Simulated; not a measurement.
# Gd3Pd7P4, PBE: a self-consistent calculation at fixed positions

Program: an electronic-structure code (development build), plane waves with its own PAW datasets. The cell is strained, with displaced atoms. It was generated, and needn't be a real material.

## Input

Lengths are in Å, energies in eV and positions fractional. Keys for the starting density, mixing and convergence are left out.

```yaml
crystal:
  lattice:
    - [-0.020511, 3.992268, 0.024504]
    - [7.959737, -2.035494, -0.031004]
    - [-2.245388, 1.960681, -7.704566]
  atoms:
    - { symbol: Gd, position: [0.676576, 0.684164, 0.316911] }
    - { symbol: Gd, position: [0.32509, 0.322429, 0.679728] }
    - { symbol: Gd, position: [0.991587, 0.999246, 0.990862] }
    - { symbol: Pd, position: [0.51516, 0.280826, 0.264367] }
    - { symbol: Pd, position: [0.495439, 0.712389, 0.739376] }
    - { symbol: Pd, position: [0.308843, 0.970919, 0.354188] }
    - { symbol: Pd, position: [0.696362, 0.029697, 0.638998] }
    - { symbol: Pd, position: [0.192381, 0.415865, 0.088854] }
    - { symbol: Pd, position: [0.831084, 0.57787, 0.913175] }
    - { symbol: Pd, position: [0.013008, 0.506417, 0.502119] }
    - { symbol: P, position: [0.33421, 0.748595, 0.0653] }
    - { symbol: P, position: [0.674844, 0.260875, 0.936765] }
    - { symbol: P, position: [0.130137, 0.831707, 0.609825] }
    - { symbol: P, position: [0.880778, 0.188692, 0.38965] }
kpoints:
  mp_grid: { grid: [5, 3, 3], shift: [0.5, 0.0, 0.0] }
magnetization:
  spin_polarized: false
scf:
  occupations: { method: fermi_dirac }
  lower_state_search: "off"
hamiltonian:
  pseudopotentials: { kind: paw }
  xc: pbe
basis:
  ecutwfc: 420
```

## Result

- Free energy: -79821.5673 eV per cell, -5701.5405 eV per atom (its zero depends on the PAW datasets)
- Energy extrapolated to zero smearing: -79820.2364 eV per cell
- Valence electrons: 200
- k-points at the start of the run: 23
- Spin: not polarised

Electrons near each atom are the smooth valence density's integral over a sphere (radii in Å: Gd 1.40, Pd 1.40, P 1.39). The spheres may overlap, only waves up to 11 Å⁻¹ are summed, and the values aren't ionic charges.

| Atom | Electrons |
|---|---|
| Gd 1 | 15.89 |
| Gd 2 | 15.89 |
| Gd 3 | 15.83 |
| Pd 4 | 17.43 |
| Pd 5 | 17.37 |
| Pd 6 | 17.40 |
| Pd 7 | 17.40 |
| Pd 8 | 17.38 |
| Pd 9 | 17.38 |
| Pd 10 | 17.37 |
| P 11 | 4.67 |
| P 12 | 4.70 |
| P 13 | 4.72 |
| P 14 | 4.77 |

Long-wave Fourier components of the smooth valence density, as its integral over the cell times exp(-iG·r), in electrons:

| h k l | d, Å | Re | Im |
|---|---|---|---|
| 0 0 1 | 7.722 | -7.85 | 0.36 |
| 0 1 0 | 7.640 | -14.3 | 0.02 |
| 0 1 -1 | 6.383 | 1.77 | 0.56 |
| 0 1 1 | 4.808 | -19.2 | -0.88 |
| 0 1 -2 | 3.907 | 16.6 | -1.74 |
| 0 2 -1 | 3.876 | -9.49 | -1.31 |
| 0 0 2 | 3.861 | -6.15 | 0.92 |
| 0 2 0 | 3.820 | 16.3 | -0.14 |
| 1 -1 1 | 3.811 | -2.98 | 0.64 |
| 1 0 0 | 3.809 | -9.11 | -0.23 |
| 1 -1 0 | 3.708 | 9.67 | 1.28 |
| 1 0 1 | 3.666 | 5.73 | 2.92 |
| 1 0 -1 | 3.211 | 24.8 | -1.12 |
| 1 -2 1 | 3.201 | -28.7 | 3.00 |

This state isn't known to be the ground state.
